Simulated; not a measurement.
# B3NaBa4N6, r2SCAN: a self-consistent calculation at fixed positions

Program: an electronic-structure code (development build), plane waves with its own PAW datasets. The cell is strained, with displaced atoms. It was generated, and needn't be a real material.

## Input

Lengths are in Å, energies in eV and positions fractional. Keys for the starting density, mixing and convergence are left out.

```yaml
crystal:
  lattice:
    - [-4.060594, 4.178371, 4.092016]
    - [4.262799, -4.007164, 4.123013]
    - [3.803239, 3.749809, -3.920809]
  atoms:
    - { symbol: B, position: [0.024294, 0.507703, 0.499392] }
    - { symbol: B, position: [0.500377, 0.996783, 0.494038] }
    - { symbol: B, position: [0.481824, 0.481303, 0.985724] }
    - { symbol: Na, position: [0.016173, 0.993272, 0.995678] }
    - { symbol: Ba, position: [0.4999, 0.504446, 0.514259] }
    - { symbol: Ba, position: [0.500686, 0.987465, 0.998639] }
    - { symbol: Ba, position: [0.015511, 0.009389, 0.530582] }
    - { symbol: Ba, position: [0.007027, 0.486746, 0.003744] }
    - { symbol: "N", position: [0.011652, 0.33133, 0.335651] }
    - { symbol: "N", position: [0.334613, 0.996599, 0.319425] }
    - { symbol: "N", position: [0.026238, 0.681731, 0.688959] }
    - { symbol: "N", position: [0.679684, 0.012948, 0.658714] }
    - { symbol: "N", position: [0.341708, 0.318944, 0.993026] }
    - { symbol: "N", position: [0.660922, 0.666115, 0.001068] }
kpoints:
  mp_grid: { grid: [3, 3, 4], shift: [0.5, 0.5, 0.5] }
magnetization:
  spin_polarized: false
scf:
  occupations: { method: cold, width: 0.0217 }
  lower_state_search: "off"
hamiltonian:
  pseudopotentials: { kind: paw }
  xc: r2scan
basis:
  ecutwfc: 500
```

## Result

- Free energy: -28140.2893 eV per cell, -2010.0207 eV per atom (its zero depends on the PAW datasets)
- Energy extrapolated to zero smearing: -28140.2893 eV per cell
- Valence electrons: 88
- k-points at the start of the run: 18
- Spin: not polarised

Electrons near each atom are the smooth valence density's integral over a sphere (radii in Å: B 1.15, Na 1.40, Ba 1.40, N 1.02). The spheres may overlap, only waves up to 11 Å⁻¹ are summed, and the values aren't ionic charges.

| Atom | Electrons |
|---|---|
| B 1 | 4.07 |
| B 2 | 4.50 |
| B 3 | 4.31 |
| Na 4 | 8.28 |
| Ba 5 | 7.36 |
| Ba 6 | 7.37 |
| Ba 7 | 7.38 |
| Ba 8 | 7.36 |
| N 9 | 5.08 |
| N 10 | 5.06 |
| N 11 | 4.93 |
| N 12 | 5.11 |
| N 13 | 5.17 |
| N 14 | 4.94 |

Long-wave Fourier components of the smooth valence density, as the integral over the cell of the density times exp(-iG·r), in electrons:

| h k l | d, Å | Re | Im |
|---|---|---|---|
| 0 1 0 | 5.898 | 6.65 | -0.30 |
| 1 -1 0 | 5.836 | 5.68 | 0.44 |
| 1 0 0 | 5.825 | 5.52 | -3.29 |
| 1 0 -1 | 5.600 | 5.20 | -1.65 |
| 0 1 -1 | 5.570 | 5.69 | -0.02 |
| 0 0 1 | 5.463 | 6.59 | 2.33 |
| 1 1 -1 | 4.101 | 4.49 | -4.08 |
| 1 -1 -1 | 4.023 | 4.06 | -3.44 |
| 1 -1 1 | 3.955 | 4.72 | -0.08 |
| 1 -2 0 | 3.395 | -6.47 | -1.08 |
| 1 1 0 | 3.389 | -5.09 | -0.46 |
| 0 2 -1 | 3.362 | -7.08 | 1.96 |
| 2 -1 0 | 3.354 | -7.62 | -0.54 |
| 2 0 -1 | 3.348 | -5.29 | -0.25 |

This state isn't known to be the ground state.
